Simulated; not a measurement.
# Ge3Yb3Ag3, LDA: a self-consistent calculation at fixed positions

Program: an electronic-structure code (development build), plane waves with its own PAW datasets. The cell is strained, with displaced atoms. It was generated, and needn't be a real material.

## Input

Lengths are in Å, energies in eV and positions fractional. Keys for the starting density, mixing and convergence are left out.

```yaml
crystal:
  lattice:
    - [7.200218, -0.028391, -0.000798]
    - [-3.624696, 6.185684, 0.011083]
    - [-0.000468, 0.00724, 4.204586]
  atoms:
    - { symbol: Ge, position: [0.009966, 0.025114, 0.001032] }
    - { symbol: Yb, position: [0.586523, 0.988908, 0.01855] }
    - { symbol: Yb, position: [0.416841, 0.413186, 0.986212] }
    - { symbol: Yb, position: [0.989805, 0.558811, 0.991352] }
    - { symbol: Ge, position: [0.332412, 0.65545, 0.513808] }
    - { symbol: Ge, position: [0.667865, 0.307607, 0.484089] }
    - { symbol: Ag, position: [0.255213, 0.012343, 0.50917] }
    - { symbol: Ag, position: [0.753595, 0.741458, 0.521565] }
    - { symbol: Ag, position: [0.005153, 0.256965, 0.509225] }
kpoints:
  mp_grid: { grid: [3, 3, 4], shift: [0.5, 0.5, 0.0] }
magnetization:
  spin_polarized: false
scf:
  occupations: { method: fermi_dirac }
  lower_state_search: "off"
hamiltonian:
  pseudopotentials: { kind: paw }
  xc: lda
basis:
  ecutwfc: 420
```

## Result

- Free energy: -75708.4533 eV per cell, -8412.0504 eV per atom (its zero depends on the PAW datasets)
- Energy extrapolated to zero smearing: -75708.2320 eV per cell
- Valence electrons: 171
- k-points at the start of the run: 19
- Spin: not polarised

Electrons near each atom are the smooth valence density's integral over a sphere (radii in Å: Ge 1.40, Yb 1.40, Ag 1.40). The spheres may overlap, only waves up to 11 Å⁻¹ are summed, and the values aren't ionic charges.

| Atom | Electrons |
|---|---|
| Ge 1 | 12.98 |
| Yb 2 | 22.08 |
| Yb 3 | 22.09 |
| Yb 4 | 22.06 |
| Ge 5 | 13.06 |
| Ge 6 | 13.10 |
| Ag 7 | 18.11 |
| Ag 8 | 18.06 |
| Ag 9 | 18.25 |

Long-wave Fourier components of the smooth valence density, as its integral over the cell times exp(-iG·r), in electrons:

| h k l | d, Å | Re | Im |
|---|---|---|---|
| 1 -1 0 | 6.241 | 0.88 | 4.38 |
| 1 0 0 | 6.198 | 1.39 | 0.44 |
| 0 1 0 | 6.171 | -0.71 | -6.56 |
| 0 0 1 | 4.205 | 0.79 | 4.09 |
| 2 -1 0 | 3.600 | -5.06 | -7.95 |
| 1 -2 0 | 3.584 | 0.16 | 3.00 |
| 1 1 0 | 3.560 | -9.71 | 1.04 |
| 1 -1 -1 | 3.490 | -5.42 | -1.44 |
| 1 -1 1 | 3.484 | -5.12 | 7.50 |
| 1 0 1 | 3.482 | -3.21 | 3.54 |
| 0 1 1 | 3.480 | -8.81 | -4.81 |
| 1 0 -1 | 3.477 | -8.09 | -0.91 |
| 0 1 -1 | 3.469 | -4.44 | 2.89 |
| 2 -2 0 | 3.120 | 22.1 | -3.45 |

This state isn't known to be the ground state.
